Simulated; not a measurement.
# Eu6Ni2Co2, PBE: a self-consistent calculation at fixed positions

Program: an electronic-structure code (development build), plane waves with its own PAW datasets. The cell is a known structure type with other elements put in, at an estimated volume. It was generated, and needn't be a real material.

## Input

Lengths are in Å, energies in eV and positions fractional. Keys for the starting density, mixing and convergence are left out.

```yaml
crystal:
  lattice:
    - [0.0, 3.90879222, 0.0]
    - [6.87407232, -1.9543966, 0.0]
    - [3.19605658, 0.0, -9.24062669]
  atoms:
    - { symbol: Eu, position: [0.36691, 0.73382, 0.99913] }
    - { symbol: Eu, position: [0.63309, 0.26618, 0.00087] }
    - { symbol: Eu, position: [0.36179, 0.72358, 0.37397] }
    - { symbol: Eu, position: [0.63821, 0.27642, 0.62603] }
    - { symbol: Eu, position: [0.10373, 0.20746, 0.3227] }
    - { symbol: Eu, position: [0.89627, 0.79254, 0.6773] }
    - { symbol: Ni, position: [0.0354, 0.0708, 0.8575] }
    - { symbol: Ni, position: [0.9646, 0.9292, 0.1425] }
    - { symbol: Co, position: [0.2378, 0.4756, 0.7629] }
    - { symbol: Co, position: [0.7622, 0.5244, 0.2371] }
kpoints:
  mp_grid: { grid: [5, 3, 2], shift: [0.0, 0.5, 0.0] }
magnetization:
  spin_polarized: true
scf:
  occupations: { method: fermi_dirac }
hamiltonian:
  pseudopotentials: { kind: paw }
  xc: pbe
basis:
  ecutwfc: 420
```

## Result

- Free energy: -74531.1390 eV per cell, -7453.1139 eV per atom (its zero depends on the PAW datasets)
- Energy extrapolated to zero smearing: -74530.7961 eV per cell
- Valence electrons: 172
- k-points at the start of the run: 16
- Spin: collinear
- Total spin moment of the cell: about 40.9 μB

Electrons near each atom are the smooth valence density's integral over a sphere (radii in Å: Eu 1.40, Ni 1.38, Co 1.39). The spheres may overlap, only waves up to 11 Å⁻¹ are summed, and the values aren't ionic charges. The spin moments are the program's own, from other spheres that don't overlap.

| Atom | Electrons | Spin moment, μB |
|---|---|---|
| Eu 1 | 14.83 | 6.67 |
| Eu 2 | 14.83 | 6.67 |
| Eu 3 | 14.84 | 6.74 |
| Eu 4 | 14.84 | 6.74 |
| Eu 5 | 14.87 | 6.73 |
| Eu 6 | 14.87 | 6.73 |
| Ni 7 | 17.53 | -0.19 |
| Ni 8 | 17.53 | -0.19 |
| Co 9 | 16.47 | -1.12 |
| Co 10 | 16.47 | -1.12 |

Long-wave Fourier components of the smooth valence density, as its integral over the cell times exp(-iG·r), in electrons:

| h k l | d, Å | Re | Im |
|---|---|---|---|
| 0 0 1 | 9.241 | 20.0 | 0.00 |
| 0 1 0 | 6.497 | -1.01 | 0.00 |
| 0 1 1 | 6.387 | 24.8 | 0.00 |
| 0 1 -1 | 4.648 | 2.19 | 0.00 |
| 0 0 2 | 4.620 | -26.8 | 0.00 |
| 0 1 2 | 4.529 | 24.0 | 0.00 |
| 1 0 0 | 3.743 | 19.3 | 0.00 |
| 1 -1 0 | 3.743 | 19.3 | 0.00 |
| 1 -1 -1 | 3.589 | 13.7 | 0.00 |
| 1 0 1 | 3.589 | 13.7 | 0.00 |
| 0 2 1 | 3.436 | 9.54 | 0.00 |
| 1 0 -1 | 3.361 | -2.79 | 0.00 |
| 1 -1 1 | 3.361 | -2.79 | 0.00 |
| 0 1 -2 | 3.291 | 6.97 | 0.00 |

This state isn't known to be the ground state.
